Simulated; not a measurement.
# Hg4Sm2, PBEsol: a self-consistent calculation at fixed positions

Program: an electronic-structure code (development build), plane waves with its own PAW datasets. The cell is a known structure type with other elements put in, then strained and with its atoms displaced. It was generated, and needn't be a real material.

## Input

Lengths are in Å, energies in eV and positions fractional. Keys for the starting density, mixing and convergence are left out.

```yaml
crystal:
  lattice:
    - [4.61499, -0.030387, -0.075795]
    - [-0.027398, 4.180714, -0.046054]
    - [-2.093469, -0.080758, 8.463891]
  atoms:
    - { symbol: Hg, position: [0.072468, 0.235218, 0.612763] }
    - { symbol: Hg, position: [0.966834, 0.775049, 0.383714] }
    - { symbol: Sm, position: [0.442909, 0.255566, 0.294438] }
    - { symbol: Sm, position: [0.58188, 0.762461, 0.724497] }
    - { symbol: Hg, position: [0.822622, 0.282913, 0.99374] }
    - { symbol: Hg, position: [0.159042, 0.776933, 0.982146] }
kpoints:
  mp_grid: { grid: [4, 4, 2], shift: [0.0, 0.0, 0.0] }
magnetization:
  spin_polarized: false
scf:
  occupations: { method: methfessel_paxton, width: 0.0247 }
  lower_state_search: "off"
hamiltonian:
  pseudopotentials: { kind: paw }
  xc: pbesol
basis:
  ecutwfc: 420
```

## Result

- Free energy: -70952.9234 eV per cell, -11825.4872 eV per atom (its zero depends on the PAW datasets)
- Energy extrapolated to zero smearing: -70952.9228 eV per cell
- Valence electrons: 112
- k-points at the start of the run: 20
- Spin: not polarised

Electrons near each atom are the smooth valence density's integral over a sphere (radii in Å: Hg 1.40, Sm 1.40). The spheres may overlap, only waves up to 11 Å⁻¹ are summed, and the values aren't ionic charges.

| Atom | Electrons |
|---|---|
| Hg 1 | 18.67 |
| Hg 2 | 18.68 |
| Sm 3 | 13.63 |
| Sm 4 | 13.68 |
| Hg 5 | 18.73 |
| Hg 6 | 18.73 |

Long-wave Fourier components of the smooth valence density, as its integral over the cell times exp(-iG·r), in electrons:

| h k l | d, Å | Re | Im |
|---|---|---|---|
| 0 0 1 | 8.427 | 2.83 | 2.91 |
| 1 0 0 | 4.461 | 24.5 | -1.15 |
| 1 0 -1 | 4.441 | -0.48 | 3.47 |
| 0 0 2 | 4.213 | 14.4 | 7.23 |
| 0 1 0 | 4.180 | 3.80 | -0.03 |
| 0 1 -1 | 3.778 | -1.23 | 0.90 |
| 0 1 1 | 3.711 | -5.34 | 2.19 |
| 1 0 1 | 3.582 | -3.51 | 4.15 |
| 1 0 -2 | 3.551 | 37.2 | -2.43 |
| 1 -1 0 | 3.078 | -3.37 | -6.65 |
| 1 -1 -1 | 3.054 | -1.69 | -3.97 |
| 1 1 -1 | 3.034 | -4.07 | -1.46 |
| 1 1 0 | 3.023 | 8.66 | -0.96 |
| 0 1 -2 | 3.001 | 18.5 | -2.27 |

This state isn't known to be the ground state.
